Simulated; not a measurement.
# YbCu4Ga8, PBE: a self-consistent calculation at fixed positions

Program: an electronic-structure code (development build), plane waves with its own PAW datasets. The cell is strained, with displaced atoms. It was generated, and needn't be a real material.

## Input

Lengths are in Å, energies in eV and positions fractional. Keys for the starting density, mixing and convergence are left out.

```yaml
crystal:
  lattice:
    - [-0.004029, 0.039767, 5.362158]
    - [4.416906, -4.460179, 2.644319]
    - [4.431553, 4.470797, -2.651082]
  atoms:
    - { symbol: Yb, position: [0.978441, 0.985391, 0.014138] }
    - { symbol: Cu, position: [0.521035, 0.983331, 0.514367] }
    - { symbol: Cu, position: [0.514619, 0.477769, 0.012697] }
    - { symbol: Cu, position: [0.9888, 0.969061, 0.51661] }
    - { symbol: Cu, position: [0.964922, 0.525633, 0.00588] }
    - { symbol: Ga, position: [0.058339, 0.329969, 0.329712] }
    - { symbol: Ga, position: [0.342474, 0.659503, 0.391987] }
    - { symbol: Ga, position: [0.96968, 0.649489, 0.663678] }
    - { symbol: Ga, position: [0.681375, 0.351, 0.659124] }
    - { symbol: Ga, position: [0.457483, 0.760739, 0.765726] }
    - { symbol: Ga, position: [0.256481, 0.19851, 0.765735] }
    - { symbol: Ga, position: [0.530601, 0.188541, 0.218227] }
    - { symbol: Ga, position: [0.706871, 0.748684, 0.214125] }
kpoints:
  mp_grid: { grid: [4, 3, 3], shift: [0.0, 0.5, 0.0] }
magnetization:
  spin_polarized: false
scf:
  occupations: { method: gaussian, width: 0.0781 }
  lower_state_search: "off"
hamiltonian:
  pseudopotentials: { kind: paw }
  xc: pbe
basis:
  ecutwfc: 420
```

## Result

- Free energy: -70561.4842 eV per cell, -5427.8065 eV per atom (its zero depends on the PAW datasets)
- Energy extrapolated to zero smearing: -70561.4766 eV per cell
- Valence electrons: 204
- k-points at the start of the run: 19
- Spin: not polarised

Electrons near each atom are the smooth valence density's integral over a sphere (radii in Å: Yb 1.40, Cu 1.40, Ga 1.40). The spheres may overlap, only waves up to 11 Å⁻¹ are summed, and the values aren't ionic charges.

| Atom | Electrons |
|---|---|
| Yb 1 | 22.02 |
| Cu 2 | 18.66 |
| Cu 3 | 18.54 |
| Cu 4 | 18.75 |
| Cu 5 | 18.66 |
| Ga 6 | 11.98 |
| Ga 7 | 12.13 |
| Ga 8 | 12.03 |
| Ga 9 | 12.02 |
| Ga 10 | 12.27 |
| Ga 11 | 12.01 |
| Ga 12 | 12.04 |
| Ga 13 | 12.16 |

Long-wave Fourier components of the smooth valence density, as its integral over the cell times exp(-iG·r), in electrons:

| h k l | d, Å | Re | Im |
|---|---|---|---|
| 0 0 1 | 6.307 | 1.65 | 2.14 |
| 0 1 0 | 6.292 | 4.42 | 8.71 |
| 1 0 0 | 4.633 | 5.29 | 9.11 |
| 1 0 -1 | 4.589 | 5.21 | 6.66 |
| 1 1 0 | 4.582 | 3.25 | 1.18 |
| 1 1 -1 | 4.572 | -0.16 | -3.93 |
| 0 1 -1 | 4.485 | -28.2 | -5.63 |
| 0 1 1 | 4.424 | -34.1 | -3.63 |
| 1 0 1 | 3.228 | 16.3 | 9.00 |
| 1 -1 0 | 3.226 | 14.0 | -5.38 |
| 1 -1 -1 | 3.200 | 10.6 | -8.93 |
| 1 1 1 | 3.199 | 17.6 | 3.89 |
| 1 1 -2 | 3.189 | 22.0 | 14.7 |
| 1 0 -2 | 3.183 | -0.28 | 9.00 |

This state isn't known to be the ground state.
